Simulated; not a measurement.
# V2Sb2, PBE: a self-consistent calculation at fixed positions

Program: an electronic-structure code (development build), plane waves with its own PAW datasets. The cell is a known structure type with other elements put in, at an estimated volume. It was generated, and needn't be a real material.

## Input

Lengths are in Å, energies in eV and positions fractional. Keys for the starting density, mixing and convergence are left out.

```yaml
crystal:
  lattice:
    - [1.764824, 3.056764, 0.0]
    - [-1.764824, 3.056764, 0.0]
    - [0.0, 0.0, 6.903903]
  atoms:
    - { symbol: V, position: [0.0, 0.0, 0.0] }
    - { symbol: V, position: [0.0, 0.0, 0.5] }
    - { symbol: Sb, position: [0.33333, 0.33334, 0.25] }
    - { symbol: Sb, position: [0.66666, 0.66667, 0.75] }
kpoints:
  mp_grid: { grid: [6, 6, 3], shift: [0.0, 0.0, 0.5] }
magnetization:
  spin_polarized: false
scf:
  occupations: { method: fermi_dirac }
  lower_state_search: "off"
hamiltonian:
  pseudopotentials: { kind: paw }
  xc: pbe
basis:
  ecutwfc: 420
```

## Result

- Free energy: -18793.6174 eV per cell, -4698.4044 eV per atom (its zero depends on the PAW datasets)
- Energy extrapolated to zero smearing: -18793.5552 eV per cell
- Valence electrons: 56
- k-points at the start of the run: 14
- Spin: not polarised

Electrons near each atom are the smooth valence density's integral over a sphere (radii in Å: V 1.40, Sb 1.40). The spheres may overlap, only waves up to 11 Å⁻¹ are summed, and the values aren't ionic charges.

| Atom | Electrons |
|---|---|
| V 1 | 12.26 |
| V 2 | 12.26 |
| Sb 3 | 13.41 |
| Sb 4 | 13.41 |

Long-wave Fourier components of the smooth valence density, as its integral over the cell times exp(-iG·r), in electrons:

| h k l | d, Å | Re | Im |
|---|---|---|---|
| 0 0 2 | 3.452 | -1.47 | 0.00 |
| 0 1 0 | 3.057 | 7.89 | 0.00 |
| 1 0 0 | 3.057 | 7.89 | 0.00 |
| 1 1 0 | 3.057 | 7.89 | 0.00 |
| 0 1 1 | 2.795 | -14.4 | 0.00 |
| 0 1 -1 | 2.795 | 14.4 | 0.00 |
| 1 0 1 | 2.795 | -14.4 | 0.00 |
| 1 0 -1 | 2.795 | 14.4 | 0.00 |
| 1 1 1 | 2.795 | 14.4 | 0.00 |
| 1 1 -1 | 2.795 | -14.4 | 0.00 |
| 0 1 2 | 2.288 | 19.9 | 0.00 |
| 0 1 -2 | 2.288 | 19.9 | 0.00 |
| 1 0 2 | 2.288 | 19.9 | 0.00 |
| 1 0 -2 | 2.288 | 19.9 | 0.00 |

This state isn't known to be the ground state.
